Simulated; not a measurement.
# B3La3Pt6, a composed functional: a self-consistent calculation at fixed positions

Program: an electronic-structure code (development build), plane waves with its own PAW datasets. The cell is disordered. It was generated, and needn't be a real material.

## Input

Lengths are in Å, energies in eV and positions fractional. Keys for the starting density, mixing and convergence are left out.

```yaml
crystal:
  lattice:
    - [5.475855, -0.330592, -0.578617]
    - [0.454479, 6.773662, -0.593615]
    - [-0.271089, -0.68633, 5.776823]
  atoms:
    - { symbol: B, position: [0.638994, 0.630141, 0.596784] }
    - { symbol: B, position: [0.03267, 0.502765, 0.984927] }
    - { symbol: B, position: [0.629215, 0.030276, 0.13478] }
    - { symbol: La, position: [0.324937, 0.778842, 0.232793] }
    - { symbol: La, position: [0.230011, 0.155484, 0.938991] }
    - { symbol: La, position: [0.698464, 0.015118, 0.673864] }
    - { symbol: Pt, position: [0.764284, 0.737383, 0.993877] }
    - { symbol: Pt, position: [0.764402, 0.333431, 0.107023] }
    - { symbol: Pt, position: [0.990688, 0.100239, 0.332641] }
    - { symbol: Pt, position: [0.975141, 0.456596, 0.600244] }
    - { symbol: Pt, position: [0.380934, 0.4017, 0.388339] }
    - { symbol: Pt, position: [0.413315, 0.507443, 0.814525] }
kpoints:
  mp_grid: { grid: [4, 3, 3], shift: [0.0, 0.5, 0.5] }
magnetization:
  spin_polarized: false
scf:
  occupations: { method: gaussian, width: 0.047 }
  lower_state_search: "off"
hamiltonian:
  pseudopotentials: { kind: paw }
  xc: { exchange: rpbe, correlation: pbe }
basis:
  ecutwfc: 420
```

## Result

- Free energy: -94471.8275 eV per cell, -7872.6523 eV per atom (its zero depends on the PAW datasets)
- Energy extrapolated to zero smearing: -94471.8244 eV per cell
- Valence electrons: 150
- k-points at the start of the run: 19
- Spin: not polarised

Electrons near each atom are the smooth valence density's integral over a sphere (radii in Å: B 1.15, La 1.40, Pt 1.40). The spheres may overlap, only waves up to 11 Å⁻¹ are summed, and the values aren't ionic charges.

| Atom | Electrons |
|---|---|
| B 1 | 2.94 |
| B 2 | 2.96 |
| B 3 | 2.97 |
| La 4 | 8.50 |
| La 5 | 8.55 |
| La 6 | 8.44 |
| Pt 7 | 17.32 |
| Pt 8 | 17.24 |
| Pt 9 | 17.28 |
| Pt 10 | 17.17 |
| Pt 11 | 17.22 |
| Pt 12 | 17.45 |

Long-wave Fourier components of the smooth valence density, as the integral over the cell of the density times exp(-iG·r), in electrons:

| h k l | d, Å | Re | Im |
|---|---|---|---|
| 0 1 0 | 6.667 | -27.8 | -18.4 |
| 0 0 1 | 5.639 | 8.32 | -7.34 |
| 1 0 0 | 5.459 | 2.88 | 11.1 |
| 0 1 -1 | 4.825 | 14.2 | 28.8 |
| 1 -1 0 | 4.253 | 18.6 | 18.2 |
| 1 0 -1 | 4.237 | -8.67 | 23.8 |
| 1 1 0 | 4.194 | 6.93 | -2.52 |
| 0 1 1 | 3.925 | -8.09 | -2.99 |
| 1 1 -1 | 3.835 | 6.58 | 13.1 |
| 1 0 1 | 3.669 | -8.55 | 9.46 |
| 1 -1 1 | 3.430 | 0.15 | -12.5 |
| 1 -1 -1 | 3.363 | 7.11 | -12.0 |
| 0 2 0 | 3.333 | 13.1 | 7.47 |
| 0 2 -1 | 3.171 | -30.6 | -24.5 |

This state isn't known to be the ground state.
